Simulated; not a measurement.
# CoMo2B2, a composed functional: a self-consistent calculation at fixed positions

Program: an electronic-structure code (development build), plane waves with its own PAW datasets. The cell is a known structure type with other elements put in, then strained and with its atoms displaced. It was generated, and needn't be a real material.

## Input

Lengths are in Å, energies in eV and positions fractional. Keys for the starting density, mixing and convergence are left out.

```yaml
crystal:
  lattice:
    - [0.002479, -0.003289, 3.272589]
    - [3.639794, -2.34609, 1.641418]
    - [3.640575, 2.351144, -1.635896]
  atoms:
    - { symbol: Co, position: [0.979174, 0.000553, 0.988861] }
    - { symbol: Mo, position: [0.513839, 0.691843, 0.726049] }
    - { symbol: Mo, position: [0.519392, 0.282655, 0.305107] }
    - { symbol: B, position: [0.823502, 0.692527, 0.299945] }
    - { symbol: B, position: [0.205121, 0.2968, 0.705938] }
kpoints:
  mp_grid: { grid: [4, 3, 3], shift: [0, 0, 0] }
magnetization:
  spin_polarized: false
scf:
  occupations: { method: fermi_dirac }
hamiltonian:
  pseudopotentials: { kind: paw }
  xc: { preset: r2scan0, exx: 0.089 }
basis:
  ecutwfc: 500
```

## Result

The hybrid ran on the mesh above. Its free energy and density were then corrected to a 7×5×5 mesh, by adding the change that an r2SCAN run showed between the two meshes.

- Free energy: -15379.2783 eV per cell, -3075.8557 eV per atom (its zero depends on the PAW datasets)
- Valence electrons: 51
- k-points at the start of the run: 19
- Spin: not polarised

Electrons near each atom are the smooth valence density's integral over a sphere (radii in Å: Co 1.39, Mo 1.40, B 1.15). The spheres may overlap, only waves up to 11 Å⁻¹ are summed, and the values aren't ionic charges.

| Atom | Electrons |
|---|---|
| Co 1 | 17.33 |
| Mo 2 | 12.70 |
| Mo 3 | 12.70 |
| B 4 | 2.97 |
| B 5 | 3.02 |

Long-wave Fourier components of the smooth valence density, as its integral over the cell times exp(-iG·r), in electrons:

| h k l | d, Å | Re | Im |
|---|---|---|---|
| 0 0 1 | 3.948 | 8.31 | 1.49 |
| 0 1 0 | 3.943 | 7.53 | -0.54 |
| 0 1 1 | 3.640 | 1.51 | 1.26 |
| 1 1 0 | 2.987 | 14.4 | 1.67 |
| 1 0 -1 | 2.983 | 13.4 | 0.96 |
| 1 1 -1 | 2.687 | -0.97 | -0.32 |
| 1 0 0 | 2.682 | -0.74 | 2.90 |
| 0 1 -1 | 2.347 | 20.5 | 1.11 |
| 1 2 0 | 2.162 | 18.6 | 1.72 |
| 1 0 -2 | 2.161 | 19.1 | 0.70 |
| 1 1 1 | 2.161 | 18.7 | 0.96 |
| 1 -1 -1 | 2.157 | 19.1 | -0.12 |
| 0 1 2 | 2.157 | 16.6 | 0.60 |
| 0 2 1 | 2.155 | 16.8 | 1.05 |

This state isn't known to be the ground state.
